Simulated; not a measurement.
# P4Nb4Zr4, PBE: a self-consistent calculation at fixed positions

Program: an electronic-structure code (development build), plane waves with its own PAW datasets. The cell is a slab in vacuum. It was generated, and needn't be a real material.

## Input

Lengths are in Å, energies in eV and positions fractional. Keys for the starting density, mixing and convergence are left out.

```yaml
crystal:
  lattice:
    - [6.946428, 0.0, 0.0]
    - [-0.099741, -8.352719, 0.0]
    - [0.0, 0.0, 11.629584]
  atoms:
    - { symbol: P, position: [0.261249, 0.655721, 0.225256] }
    - { symbol: P, position: [0.23471, 0.137522, 0.074566] }
    - { symbol: P, position: [0.766177, 0.86477, 0.22822] }
    - { symbol: P, position: [0.737587, 0.366951, 0.07133] }
    - { symbol: Nb, position: [0.138896, 0.941092, 0.231535] }
    - { symbol: Nb, position: [0.361809, 0.438904, 0.079048] }
    - { symbol: Nb, position: [0.637318, 0.567126, 0.232211] }
    - { symbol: Nb, position: [0.85397, 0.063577, 0.076478] }
    - { symbol: Zr, position: [0.037038, 0.341431, 0.231221] }
    - { symbol: Zr, position: [0.4684, 0.828882, 0.075578] }
    - { symbol: Zr, position: [0.546123, 0.176387, 0.227861] }
    - { symbol: Zr, position: [0.974689, 0.668832, 0.076651] }
kpoints:
  mp_grid: { grid: [3, 2, 1], shift: [0.0, 0.5, 0.0] }
magnetization:
  spin_polarized: false
scf:
  occupations: { method: gaussian, width: 0.226 }
  lower_state_search: "off"
hamiltonian:
  pseudopotentials: { kind: paw }
  xc: pbe
basis:
  ecutwfc: 420
```

## Result

- Free energy: -37963.5725 eV per cell, -3163.6310 eV per atom (its zero depends on the PAW datasets)
- Energy extrapolated to zero smearing: -37963.3932 eV per cell
- Valence electrons: 120
- k-points at the start of the run: 3
- Spin: not polarised

Electrons near each atom are the smooth valence density's integral over a sphere (radii in Å: P 1.39, Nb 1.40, Zr 1.40). The spheres may overlap, only waves up to 11 Å⁻¹ are summed, and the values aren't ionic charges.

| Atom | Electrons |
|---|---|
| P 1 | 4.69 |
| P 2 | 4.55 |
| P 3 | 4.64 |
| P 4 | 4.56 |
| Nb 5 | 11.29 |
| Nb 6 | 11.28 |
| Nb 7 | 11.25 |
| Nb 8 | 11.29 |
| Zr 9 | 9.87 |
| Zr 10 | 9.91 |
| Zr 11 | 9.91 |
| Zr 12 | 9.92 |

Long-wave Fourier components of the smooth valence density, as the integral over the cell of the density times exp(-iG·r), in electrons:

| h k l | d, Å | Re | Im |
|---|---|---|---|
| 0 0 1 | 11.630 | 57.5 | -82.6 |
| 0 1 0 | 8.353 | -0.67 | 0.61 |
| 1 0 0 | 6.946 | -0.11 | 0.45 |
| 0 1 1 | 6.784 | -1.04 | 2.84 |
| 0 1 -1 | 6.784 | 0.77 | 1.62 |
| 1 0 1 | 5.963 | -0.09 | 0.01 |
| 1 0 -1 | 5.963 | -0.66 | 0.09 |
| 0 0 2 | 5.815 | -19.4 | -52.4 |
| 1 -1 0 | 5.372 | 6.56 | 0.60 |
| 1 1 0 | 5.309 | 8.61 | 0.82 |
| 1 -1 1 | 4.877 | -0.81 | 1.40 |
| 1 -1 -1 | 4.877 | 6.31 | 11.1 |
| 1 1 1 | 4.830 | 0.79 | 0.42 |
| 1 1 -1 | 4.830 | 7.26 | 12.5 |

This state isn't known to be the ground state.
